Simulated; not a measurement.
# BaB2O5Tl, PBE0: a self-consistent calculation at fixed positions

Program: an electronic-structure code (development build), plane waves with its own PAW datasets. The cell is a known structure type with other elements put in, at an estimated volume. It was generated, and needn't be a real material.

## Input

Lengths are in Å, energies in eV and positions fractional. Keys for the starting density, mixing and convergence are left out.

```yaml
crystal:
  lattice:
    - [3.447055, 4.87159, 0.0]
    - [3.447055, -4.87159, 0.0]
    - [0.451524, 0.0, -4.197296]
  atoms:
    - { symbol: Ba, position: [0.0, 0.0, 0.0] }
    - { symbol: B, position: [0.4879, 0.8705, 0.6] }
    - { symbol: B, position: [0.1295, 0.5121, 0.4] }
    - { symbol: O, position: [0.238, 0.762, 0.5] }
    - { symbol: O, position: [0.5411, 0.0853, 0.757] }
    - { symbol: O, position: [0.9147, 0.4589, 0.243] }
    - { symbol: O, position: [0.6666, 0.7608, 0.535] }
    - { symbol: O, position: [0.2392, 0.3334, 0.465] }
    - { symbol: Tl, position: [0.5898, 0.4102, 0.5] }
kpoints:
  mp_grid: { grid: [2, 2, 3], shift: [0, 0, 0] }
magnetization:
  spin_polarized: false
scf:
  occupations: { method: fermi_dirac }
hamiltonian:
  pseudopotentials: { kind: paw }
  xc: pbe0
basis:
  ecutwfc: 420
```

## Result

The hybrid ran on the mesh above. Its free energy and density were then corrected to a 3×3×4 mesh, by adding the change that a PBE run showed between the two meshes.

- Free energy: -20550.5104 eV per cell, -2283.3900 eV per atom (its zero depends on the PAW datasets)
- Valence electrons: 59
- k-points at the start of the run: 6
- Spin: not polarised

Electrons near each atom are the smooth valence density's integral over a sphere (radii in Å: Ba 1.40, B 1.15, O 0.95, Tl 1.40). The spheres may overlap, only waves up to 11 Å⁻¹ are summed, and the values aren't ionic charges.

| Atom | Electrons |
|---|---|
| Ba 1 | 7.26 |
| B 2 | 4.34 |
| B 3 | 4.34 |
| O 4 | 5.86 |
| O 5 | 5.83 |
| O 6 | 5.83 |
| O 7 | 5.87 |
| O 8 | 5.87 |
| Tl 9 | 11.75 |

Long-wave Fourier components of the smooth valence density, as its integral over the cell times exp(-iG·r), in electrons:

| h k l | d, Å | Re | Im |
|---|---|---|---|
| 0 1 0 | 5.606 | -5.23 | -1.90 |
| 1 0 0 | 5.606 | -5.23 | 1.90 |
| 1 -1 0 | 4.872 | 0.64 | -3.99 |
| 0 0 1 | 4.197 | -21.5 | 0.00 |
| 0 1 1 | 3.510 | 11.8 | 8.73 |
| 1 0 1 | 3.510 | 11.8 | -8.73 |
| 1 1 0 | 3.427 | -0.52 | 0.00 |
| 0 1 -1 | 3.227 | 13.3 | -12.9 |
| 1 0 -1 | 3.227 | 13.3 | 12.9 |
| 1 -1 1 | 3.180 | -1.36 | 0.71 |
| 1 -1 -1 | 3.180 | -1.36 | 0.71 |
| 1 -2 0 | 2.935 | 3.99 | 6.67 |
| 2 -1 0 | 2.935 | 3.99 | 6.67 |
| 1 1 1 | 2.806 | -3.96 | 0.00 |

This state isn't known to be the ground state.
